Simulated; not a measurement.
# Cu2Ga2Se4, r2SCAN: a self-consistent calculation at fixed positions

Program: an electronic-structure code (development build), plane waves with its own PAW datasets. The cell is strained, with displaced atoms. It was generated, and needn't be a real material.

## Input

Lengths are in Å, energies in eV and positions fractional. Keys for the starting density, mixing and convergence are left out.

```yaml
crystal:
  lattice:
    - [0.101794, 5.423811, 0.050003]
    - [5.741318, 0.101794, 0.046105]
    - [2.876321, 2.713744, -5.40358]
  atoms:
    - { symbol: Cu, position: [0.008593, 0.976775, 0.000107] }
    - { symbol: Cu, position: [0.717487, 0.22432, 0.539762] }
    - { symbol: Ga, position: [0.525061, 0.536228, 0.997306] }
    - { symbol: Ga, position: [0.265069, 0.738181, 0.521457] }
    - { symbol: Se, position: [0.332004, 0.325571, 0.769061] }
    - { symbol: Se, position: [0.642224, 0.090992, 0.281162] }
    - { symbol: Se, position: [0.919605, 0.905226, 0.722794] }
    - { symbol: Se, position: [0.136002, 0.628488, 0.249158] }
kpoints:
  mp_grid: { grid: [4, 4, 4], shift: [0.5, 0.0, 0.0] }
magnetization:
  spin_polarized: false
scf:
  occupations: { method: fermi_dirac }
  lower_state_search: "off"
hamiltonian:
  pseudopotentials: { kind: paw }
  xc: r2scan
basis:
  ecutwfc: 500
```

## Result

- Free energy: -42758.7416 eV per cell, -5344.8427 eV per atom (its zero depends on the PAW datasets)
- Energy extrapolated to zero smearing: -42758.7398 eV per cell
- Valence electrons: 128
- k-points at the start of the run: 32
- Spin: not polarised

Electrons near each atom are the smooth valence density's integral over a sphere (radii in Å: Cu 1.40, Ga 1.40, Se 1.40). The spheres may overlap, only waves up to 11 Å⁻¹ are summed, and the values aren't ionic charges.

| Atom | Electrons |
|---|---|
| Cu 1 | 19.00 |
| Cu 2 | 18.83 |
| Ga 3 | 11.93 |
| Ga 4 | 12.29 |
| Se 5 | 15.29 |
| Se 6 | 15.17 |
| Se 7 | 15.35 |
| Se 8 | 15.24 |

Long-wave Fourier components of the smooth valence density, as its integral over the cell times exp(-iG·r), in electrons:

| h k l | d, Å | Re | Im |
|---|---|---|---|
| 0 0 1 | 5.450 | -2.73 | 5.90 |
| 0 1 0 | 5.111 | 15.3 | -2.94 |
| 0 1 1 | 5.045 | 9.17 | 12.6 |
| 1 0 0 | 4.888 | 7.24 | 1.57 |
| 1 0 1 | 4.819 | 12.1 | -5.86 |
| 1 1 1 | 4.014 | 1.25 | -6.63 |
| 1 -1 0 | 3.871 | 0.36 | 1.46 |
| 1 1 0 | 3.270 | 46.1 | 45.9 |
| 1 1 2 | 3.195 | 45.7 | -50.6 |
| 1 -1 -1 | 3.159 | 43.4 | -43.0 |
| 1 -1 1 | 3.153 | 54.2 | 35.3 |
| 0 1 -1 | 3.092 | -8.05 | 5.48 |
| 0 1 2 | 3.048 | 4.66 | -0.47 |
| 1 0 -1 | 3.043 | 6.66 | -10.8 |

This state isn't known to be the ground state.
